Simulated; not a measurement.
# AgCd4As3, PBE: a self-consistent calculation at fixed positions

Program: an electronic-structure code (development build), plane waves with its own PAW datasets. The cell is a known structure type with other elements put in, at an estimated volume. It was generated, and needn't be a real material.

## Input

Lengths are in Å, energies in eV and positions fractional. Keys for the starting density, mixing and convergence are left out.

```yaml
crystal:
  lattice:
    - [4.233365, 0.0, 0.0]
    - [-2.116682, 3.666204, 0.0]
    - [-2.116682, 1.222068, 11.649822]
  atoms:
    - { symbol: Ag, position: [0.5, 0.5, 0.5] }
    - { symbol: Cd, position: [0.08647, 0.91353, 0.25941] }
    - { symbol: Cd, position: [0.91353, 0.08647, 0.74059] }
    - { symbol: Cd, position: [0.30242, 0.69758, 0.90726] }
    - { symbol: Cd, position: [0.69758, 0.30242, 0.09274] }
    - { symbol: As, position: [0.231, 0.769, 0.693] }
    - { symbol: As, position: [0.769, 0.231, 0.307] }
    - { symbol: As, position: [0.0, 0.0, 0.0] }
kpoints:
  mp_grid: { grid: [5, 5, 2], shift: [0.5, 0.5, 0.5] }
magnetization:
  spin_polarized: false
scf:
  occupations: { method: fermi_dirac, width: 0.1056 }
  lower_state_search: "off"
hamiltonian:
  pseudopotentials: { kind: paw }
  xc: pbe
basis:
  ecutwfc: 420
```

## Result

- Free energy: -55174.8826 eV per cell, -6896.8603 eV per atom (its zero depends on the PAW datasets)
- Energy extrapolated to zero smearing: -55174.8635 eV per cell
- Valence electrons: 144
- k-points at the start of the run: 15
- Spin: not polarised

Electrons near each atom are the smooth valence density's integral over a sphere (radii in Å: Ag 1.40, Cd 1.40, As 1.40). The spheres may overlap, only waves up to 11 Å⁻¹ are summed, and the values aren't ionic charges.

| Atom | Electrons |
|---|---|
| Ag 1 | 17.74 |
| Cd 2 | 18.96 |
| Cd 3 | 18.96 |
| Cd 4 | 18.92 |
| Cd 5 | 18.92 |
| As 6 | 14.28 |
| As 7 | 14.28 |
| As 8 | 14.27 |

Long-wave Fourier components of the smooth valence density, as its integral over the cell times exp(-iG·r), in electrons:

| h k l | d, Å | Re | Im |
|---|---|---|---|
| 0 0 1 | 11.650 | 15.9 | 0.00 |
| 0 0 2 | 5.825 | -11.2 | 0.00 |
| 0 0 3 | 3.883 | 17.5 | 0.00 |
| 0 1 0 | 3.646 | 15.8 | 0.00 |
| 1 -1 -1 | 3.646 | 15.8 | 0.00 |
| 1 0 0 | 3.646 | 15.8 | 0.00 |
| 1 0 -1 | 3.588 | -6.15 | 0.00 |
| 0 1 1 | 3.588 | -6.15 | 0.00 |
| 1 -1 0 | 3.588 | -6.13 | 0.00 |
| 1 -1 -2 | 3.381 | 34.7 | 0.00 |
| 0 1 -1 | 3.381 | 34.7 | 0.00 |
| 1 0 1 | 3.381 | 34.7 | 0.00 |
| 1 0 -2 | 3.247 | -44.8 | 0.00 |
| 1 -1 1 | 3.247 | -44.8 | 0.00 |

This state isn't known to be the ground state.
